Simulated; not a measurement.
# Cu2CaS2, PBE: a self-consistent calculation at fixed positions

Program: an electronic-structure code (development build), plane waves with its own PAW datasets. The cell is strained, with displaced atoms. It was generated, and needn't be a real material.

## Input

Lengths are in Å, energies in eV and positions fractional. Keys for the starting density, mixing and convergence are left out.

```yaml
crystal:
  lattice:
    - [1.824696, 3.361938, 0.009127]
    - [-2.063531, 3.49983, 0.0336]
    - [-0.040518, 0.04084, 6.549648]
  atoms:
    - { symbol: Cu, position: [0.354466, 0.313782, 0.353311] }
    - { symbol: Cu, position: [0.671893, 0.675312, 0.63663] }
    - { symbol: Ca, position: [0.997382, 0.011419, 0.003323] }
    - { symbol: S, position: [0.374261, 0.301277, 0.756296] }
    - { symbol: S, position: [0.685322, 0.676514, 0.269923] }
kpoints:
  mp_grid: { grid: [6, 5, 3], shift: [0.0, 0.0, 0.0] }
magnetization:
  spin_polarized: false
scf:
  occupations: { method: fermi_dirac }
  lower_state_search: "off"
hamiltonian:
  pseudopotentials: { kind: paw }
  xc: pbe
basis:
  ecutwfc: 420
```

## Result

- Free energy: -16875.8188 eV per cell, -3375.1638 eV per atom (its zero depends on the PAW datasets)
- Energy extrapolated to zero smearing: -16875.8186 eV per cell
- Valence electrons: 60
- k-points at the start of the run: 46
- Spin: not polarised

Electrons near each atom are the smooth valence density's integral over a sphere (radii in Å: Cu 1.40, Ca 1.40, S 1.32). The spheres may overlap, only waves up to 11 Å⁻¹ are summed, and the values aren't ionic charges.

| Atom | Electrons |
|---|---|
| Cu 1 | 18.63 |
| Cu 2 | 18.55 |
| Ca 3 | 8.57 |
| S 4 | 5.49 |
| S 5 | 5.52 |

Long-wave Fourier components of the smooth valence density, as its integral over the cell times exp(-iG·r), in electrons:

| h k l | d, Å | Re | Im |
|---|---|---|---|
| 0 0 1 | 6.549 | -14.3 | -0.84 |
| 0 1 0 | 3.483 | -9.23 | -1.10 |
| 1 1 0 | 3.424 | -13.7 | 0.89 |
| 1 0 0 | 3.279 | -13.7 | 2.09 |
| 0 0 2 | 3.275 | -6.26 | 0.34 |
| 0 1 1 | 3.096 | -2.00 | -1.48 |
| 0 1 -1 | 3.054 | 29.2 | -1.01 |
| 1 1 1 | 3.049 | 30.5 | -0.02 |
| 1 1 -1 | 3.020 | 0.78 | 0.42 |
| 1 0 -1 | 2.937 | 29.9 | -2.63 |
| 1 0 1 | 2.927 | 0.59 | -0.71 |
| 0 1 2 | 2.406 | 30.8 | 1.86 |
| 1 1 2 | 2.381 | -12.2 | -1.25 |
| 0 1 -2 | 2.366 | -14.8 | 0.79 |

This state isn't known to be the ground state.
